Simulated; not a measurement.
# Rh2Se2, PBE: a self-consistent calculation at fixed positions

Program: an electronic-structure code (development build), plane waves with its own PAW datasets. The cell is a known structure type with other elements put in, at an estimated volume. It was generated, and needn't be a real material.

## Input

Lengths are in Å, energies in eV and positions fractional. Keys for the starting density, mixing and convergence are left out.

```yaml
crystal:
  lattice:
    - [4.00080532, 0.0, 0.0]
    - [-2.00040266, 3.4648001, 0.0]
    - [0.0, 0.0, 6.53154785]
  atoms:
    - { symbol: Rh, position: [0.33333, 0.66667, 0.0], spin: 1, spin_axis: [1.0, 0.0, 0.0] }
    - { symbol: Rh, position: [0.66666, 0.33333, 0.5], spin: 1, spin_axis: [1.0, 0.0, 0.0] }
    - { symbol: Se, position: [0.33333, 0.66667, 0.385] }
    - { symbol: Se, position: [0.66666, 0.33333, 0.885] }
kpoints:
  mp_grid: { grid: [5, 5, 3], shift: [0.0, 0.0, 0.0] }
magnetization:
  noncollinear: true
  spin_orbit: false
  spin_spiral: { q: [0.125, 0.0, 0.0] }
scf:
  occupations: { method: gaussian, width: 0.2521 }
hamiltonian:
  pseudopotentials: { kind: paw }
  xc: pbe
basis:
  ecutwfc: 420
```

## Result

- Free energy: -23744.2341 eV per cell, -5936.0585 eV per atom (its zero depends on the PAW datasets)
- Energy extrapolated to zero smearing: -23744.1817 eV per cell
- Valence electrons: 66
- k-points at the start of the run: 24
- Spin: spinor wavefunctions, with every site's spin moment under 0.01 μB

Electrons near each atom are the smooth valence density's integral over a sphere (radii in Å: Rh 1.40, Se 1.40). The spheres may overlap, only waves up to 11 Å⁻¹ are summed, and the values aren't ionic charges.

| Atom | Electrons |
|---|---|
| Rh 1 | 16.24 |
| Rh 2 | 16.24 |
| Se 3 | 15.15 |
| Se 4 | 15.15 |

Long-wave Fourier components of the smooth valence density, as its integral over the cell times exp(-iG·r), in electrons:

| h k l | d, Å | Re | Im |
|---|---|---|---|
| 1 0 0 | 3.465 | -23.6 | 0.00 |
| 1 -1 0 | 3.465 | -23.6 | 0.00 |
| 0 1 0 | 3.465 | -23.6 | 0.00 |
| 0 0 2 | 3.266 | 25.6 | 22.6 |
| 0 1 1 | 3.061 | 12.5 | 4.59 |
| 0 1 -1 | 3.061 | -12.5 | 4.59 |
| 1 0 1 | 3.061 | -12.5 | -4.59 |
| 1 0 -1 | 3.061 | 12.5 | -4.59 |
| 1 -1 1 | 3.061 | 12.5 | 4.59 |
| 1 -1 -1 | 3.061 | -12.5 | 4.59 |
| 0 1 2 | 2.377 | -9.62 | -9.03 |
| 0 1 -2 | 2.377 | -9.62 | 9.03 |
| 1 0 2 | 2.377 | -9.63 | -9.03 |
| 1 0 -2 | 2.377 | -9.63 | 9.03 |

This state isn't known to be the ground state.
